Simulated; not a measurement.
# Ni2Sb2Mn2, revPBE: a self-consistent calculation at fixed positions

Program: an electronic-structure code (development build), plane waves with its own PAW datasets. The cell is a known structure type with other elements put in, then strained and with its atoms displaced. It was generated, and needn't be a real material.

## Input

Lengths are in Å, energies in eV and positions fractional. Keys for the starting density, mixing and convergence are left out.

```yaml
crystal:
  lattice:
    - [3.810773, -0.020254, -0.0111]
    - [-0.020254, 3.907934, 0.028136]
    - [-0.017778, 0.045063, 6.169004]
  atoms:
    - { symbol: Ni, position: [0.968907, 0.997504, 0.99847] }
    - { symbol: Ni, position: [0.555509, 0.531091, 0.001909] }
    - { symbol: Sb, position: [0.02911, 0.4789, 0.776584] }
    - { symbol: Sb, position: [0.53284, 0.977472, 0.255027] }
    - { symbol: Mn, position: [0.998627, 0.506051, 0.359335] }
    - { symbol: Mn, position: [0.486108, 0.992125, 0.667579] }
kpoints:
  mp_grid: { grid: [5, 5, 3], shift: [0.0, 0.5, 0.5] }
magnetization:
  spin_polarized: false
scf:
  occupations: { method: cold, width: 0.1858 }
  lower_state_search: "off"
hamiltonian:
  pseudopotentials: { kind: paw }
  xc: revpbe
basis:
  ecutwfc: 420
```

## Result

- Free energy: -32469.0632 eV per cell, -5411.5105 eV per atom (its zero depends on the PAW datasets)
- Energy extrapolated to zero smearing: -32469.0559 eV per cell
- Valence electrons: 96
- k-points at the start of the run: 38
- Spin: not polarised

Electrons near each atom are the smooth valence density's integral over a sphere (radii in Å: Ni 1.38, Sb 1.40, Mn 1.40). The spheres may overlap, only waves up to 11 Å⁻¹ are summed, and the values aren't ionic charges.

| Atom | Electrons |
|---|---|
| Ni 1 | 18.23 |
| Ni 2 | 18.23 |
| Sb 3 | 13.62 |
| Sb 4 | 13.49 |
| Mn 5 | 14.35 |
| Mn 6 | 14.37 |

Long-wave Fourier components of the smooth valence density, as its integral over the cell times exp(-iG·r), in electrons:

| h k l | d, Å | Re | Im |
|---|---|---|---|
| 0 0 1 | 6.168 | 19.8 | 1.10 |
| 0 1 0 | 3.908 | 0.27 | 4.34 |
| 1 0 0 | 3.811 | 0.72 | 7.40 |
| 0 1 1 | 3.323 | 2.43 | 1.73 |
| 0 1 -1 | 3.280 | -2.54 | 2.62 |
| 1 0 -1 | 3.250 | -3.72 | 6.88 |
| 1 0 1 | 3.234 | 5.46 | 8.45 |
| 0 0 2 | 3.084 | 2.67 | 4.77 |
| 1 -1 0 | 2.742 | -9.43 | 4.85 |
| 1 1 0 | 2.714 | -11.9 | -4.14 |
| 1 -1 -1 | 2.519 | 33.6 | 2.01 |
| 1 -1 1 | 2.493 | 33.8 | 0.22 |
| 1 1 1 | 2.490 | 33.1 | -4.03 |
| 1 1 -1 | 2.479 | 30.3 | -2.59 |

This state isn't known to be the ground state.
